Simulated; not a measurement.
# AgSe, a composed functional: a self-consistent calculation at fixed positions

Program: an electronic-structure code (development build), plane waves with its own PAW datasets. The system is an isolated atom, molecule or cluster in a periodic box.

## Input

Lengths are in Å, energies in eV and positions fractional. Keys for the starting density, mixing and convergence are left out.

```yaml
crystal:
  lattice:
    - [13.466122, 0.0, 0.0]
    - [0.0, 13.734029, 0.0]
    - [0.0, 0.0, 12.644932]
  atoms:
    - { symbol: Ag, position: [0.462762, 0.267211, 0.971359] }
    - { symbol: Se, position: [0.650436, 0.092078, 0.90456] }
kpoints:
  mp_grid: { grid: [1, 1, 1], shift: [0.0, 0.0, 0.0] }
magnetization:
  spin_polarized: false
scf:
  occupations: { method: fermi_dirac, width: 0.0298 }
  lower_state_search: "off"
hamiltonian:
  pseudopotentials: { kind: paw }
  xc:
    exchange: { pbe: { weight: 1.0, kappa: 0.835, mu: 0.2351 } }
    correlation: pbe
basis:
  ecutwfc: 420
```

## Result

- Free energy: -13076.2340 eV per cell, -6538.1170 eV per atom (its zero depends on the PAW datasets)
- Energy extrapolated to zero smearing: -13076.2005 eV per cell
- Valence electrons: 35
- k-points at the start of the run: 1
- Spin: not polarised

Electrons near each atom are the smooth valence density's integral over a sphere (radii in Å: Ag 1.40, Se 1.40). The spheres may overlap, only waves up to 11 Å⁻¹ are summed, and the values aren't ionic charges.

| Atom | Electrons |
|---|---|
| Ag 1 | 17.71 |
| Se 2 | 14.53 |

Long-wave Fourier components of the smooth valence density, as its integral over the cell times exp(-iG·r), in electrons:

| h k l | d, Å | Re | Im |
|---|---|---|---|
| 0 1 0 | 13.734 | 11.3 | -26.9 |
| 1 0 0 | 13.466 | -27.1 | 8.64 |
| 0 0 1 | 12.645 | 31.0 | 12.2 |
| 1 1 0 | 9.615 | -2.98 | 33.2 |
| 1 -1 0 | 9.615 | -8.54 | -11.4 |
| 0 1 1 | 9.303 | 16.8 | -17.5 |
| 0 1 -1 | 9.303 | 0.82 | -31.4 |
| 1 0 1 | 9.218 | -30.9 | -1.97 |
| 1 0 -1 | 9.218 | -18.3 | 14.5 |
| 1 1 1 | 7.654 | -14.3 | 28.7 |
| 1 1 -1 | 7.654 | 8.84 | 30.3 |
| 1 -1 1 | 7.654 | -5.95 | -18.7 |
| 1 -1 -1 | 7.654 | -5.88 | -4.92 |
| 0 2 0 | 6.867 | -10.9 | -9.92 |

This state isn't known to be the ground state.
